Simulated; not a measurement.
# Ta2S4Sn2, r2SCAN0: a self-consistent calculation at fixed positions

Program: an electronic-structure code (development build), plane waves with its own PAW datasets. The cell matches entry 1524322 of the Crystallography Open Database, at 1.049 times its volume per atom.

## Input

Lengths are in Å, energies in eV and positions fractional. Keys for the starting density, mixing and convergence are left out.

```yaml
crystal:
  lattice:
    - [1.675614, 2.902246, 0.0]
    - [-1.675614, 2.902246, 0.0]
    - [0.0, 0.0, 17.680822]
  atoms:
    - { symbol: Ta, position: [0.3333, 0.3334, 0.25] }
    - { symbol: Ta, position: [0.6666, 0.6667, 0.75] }
    - { symbol: S, position: [0.0, 0.0, 0.16] }
    - { symbol: S, position: [0.0, 0.0, 0.66] }
    - { symbol: S, position: [0.0, 0.0, 0.34] }
    - { symbol: S, position: [0.0, 0.0, 0.84] }
    - { symbol: Sn, position: [0.0, 0.0, 0.0] }
    - { symbol: Sn, position: [0.0, 0.0, 0.5] }
kpoints:
  mp_grid: { grid: [4, 4, 1], shift: [0, 0, 0] }
magnetization:
  spin_polarized: false
scf:
  occupations: { method: fermi_dirac }
hamiltonian:
  pseudopotentials: { kind: paw }
  xc: r2scan0
basis:
  ecutwfc: 500
```

## Result

The hybrid ran on the mesh above. Its free energy and density were then corrected to a 6×6×1 mesh, by adding the change that an r2SCAN run showed between the two meshes.

- Free energy: -35586.8326 eV per cell, -4448.3541 eV per atom (its zero depends on the PAW datasets)
- Valence electrons: 78
- k-points at the start of the run: 7
- Spin: not polarised

Electrons near each atom are the smooth valence density's integral over a sphere (radii in Å: Ta 1.40, S 1.32, Sn 1.40). The spheres may overlap, only waves up to 11 Å⁻¹ are summed, and the values aren't ionic charges.

| Atom | Electrons |
|---|---|
| Ta 1 | 11.19 |
| Ta 2 | 11.19 |
| S 3 | 5.52 |
| S 4 | 5.52 |
| S 5 | 5.52 |
| S 6 | 5.52 |
| Sn 7 | 12.03 |
| Sn 8 | 12.03 |

Long-wave Fourier components of the smooth valence density, as its integral over the cell times exp(-iG·r), in electrons:

| h k l | d, Å | Re | Im |
|---|---|---|---|
| 0 0 2 | 8.840 | -7.21 | 0.00 |
| 0 0 4 | 4.420 | 28.8 | 0.00 |
| 0 0 6 | 2.947 | 13.4 | 0.00 |
| 0 1 0 | 2.902 | 19.3 | 0.00 |
| 1 0 0 | 2.902 | 19.3 | 0.00 |
| 1 1 0 | 2.902 | 19.3 | 0.00 |
| 0 1 1 | 2.864 | -10.6 | 0.00 |
| 0 1 -1 | 2.864 | 10.6 | 0.00 |
| 1 0 1 | 2.864 | -10.6 | 0.00 |
| 1 0 -1 | 2.864 | 10.6 | 0.00 |
| 1 1 1 | 2.864 | 10.6 | 0.00 |
| 1 1 -1 | 2.864 | -10.6 | 0.00 |
| 0 1 2 | 2.757 | 17.0 | 0.00 |
| 0 1 -2 | 2.757 | 17.0 | 0.00 |

This state isn't known to be the ground state.
